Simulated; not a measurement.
# H8Cl2N4Zn, r2SCAN: a self-consistent calculation at fixed positions

Program: an electronic-structure code (development build), plane waves with its own PAW datasets. The cell is a slab in vacuum. It was generated, and needn't be a real material.

## Input

Lengths are in Å, energies in eV and positions fractional. Keys for the starting density, mixing and convergence are left out.

```yaml
crystal:
  lattice:
    - [6.458735, 0.0, 0.0]
    - [-0.05236, -5.640344, 0.0]
    - [0.0, 0.0, 20.40829182]
  atoms:
    - { symbol: H, position: [0.799533, 0.430947, 0.538573] }
    - { symbol: H, position: [0.550162, 0.061197, 0.49935285] }
    - { symbol: H, position: [0.780388, 0.769245, 0.54620479] }
    - { symbol: H, position: [0.306058, 0.995387, 0.41649738] }
    - { symbol: Cl, position: [0.13375, 0.380383, 0.50948873] }
    - { symbol: Cl, position: [0.464244, 0.830608, 0.58350262] }
    - { symbol: "N", position: [0.678764, 0.360331, 0.5385829] }
    - { symbol: "N", position: [0.644344, 0.19777, 0.4811817] }
    - { symbol: "N", position: [0.964708, 0.879705, 0.55114032] }
    - { symbol: "N", position: [0.201953, 0.868538, 0.43423599] }
    - { symbol: H, position: [0.550738, 0.470225, 0.53071338] }
    - { symbol: H, position: [0.556251, 0.303885, 0.44661445] }
    - { symbol: H, position: [0.05339, 0.720727, 0.56132177] }
    - { symbol: H, position: [0.313203, 0.784609, 0.46641669] }
    - { symbol: Zn, position: [0.936556, 0.046748, 0.46044967] }
kpoints:
  mp_grid: { grid: [3, 3, 1], shift: [0.5, 0.5, 0.0] }
magnetization:
  spin_polarized: false
scf:
  occupations: { method: fermi_dirac, width: 0.0294 }
  lower_state_search: "off"
hamiltonian:
  pseudopotentials: { kind: paw }
  xc: r2scan
efield:
  axis: 3
  dipole_correction: true
  amplitude: -0.051
basis:
  ecutwfc: 500
```

## Result

- Free energy: -7156.8866 eV per cell, -477.1258 eV per atom (its zero depends on the PAW datasets)
- Energy extrapolated to zero smearing: -7156.8802 eV per cell
- Valence electrons: 54
- k-points at the start of the run: 5
- Spin: not polarised

Electrons near each atom are the smooth valence density's integral over a sphere (radii in Å: H 0.66, Cl 1.28, N 1.02, Zn 1.40). The spheres may overlap, only waves up to 11 Å⁻¹ are summed, and the values aren't ionic charges.

| Atom | Electrons |
|---|---|
| H 1 | 1.29 |
| H 2 | 0.91 |
| H 3 | 0.58 |
| H 4 | 0.93 |
| Cl 5 | 6.18 |
| Cl 6 | 6.09 |
| N 7 | 5.50 |
| N 8 | 5.32 |
| N 9 | 4.72 |
| N 10 | 5.02 |
| H 11 | 0.91 |
| H 12 | 0.84 |
| H 13 | 0.83 |
| H 14 | 0.83 |
| Zn 15 | 11.24 |

Long-wave Fourier components of the smooth valence density, as its integral over the cell times exp(-iG·r), in electrons:

| h k l | d, Å | Re | Im |
|---|---|---|---|
| 0 0 1 | 20.408 | -50.8 | 1.37 |
| 0 0 2 | 10.204 | 42.2 | -1.92 |
| 0 0 3 | 6.803 | -30.3 | 1.28 |
| 1 0 0 | 6.458 | 7.39 | 3.06 |
| 1 0 1 | 6.157 | -9.23 | -7.22 |
| 1 0 -1 | 6.157 | -5.97 | 0.44 |
| 0 1 0 | 5.640 | 13.4 | -2.41 |
| 1 0 2 | 5.457 | 10.9 | 10.8 |
| 1 0 -2 | 5.457 | 5.09 | -2.35 |
| 0 1 1 | 5.436 | -14.9 | 0.36 |
| 0 1 -1 | 5.436 | -9.58 | 6.32 |
| 0 0 4 | 5.102 | 17.8 | 0.37 |
| 0 1 2 | 4.936 | 13.6 | 0.08 |
| 0 1 -2 | 4.936 | 4.51 | -11.6 |

This state isn't known to be the ground state.
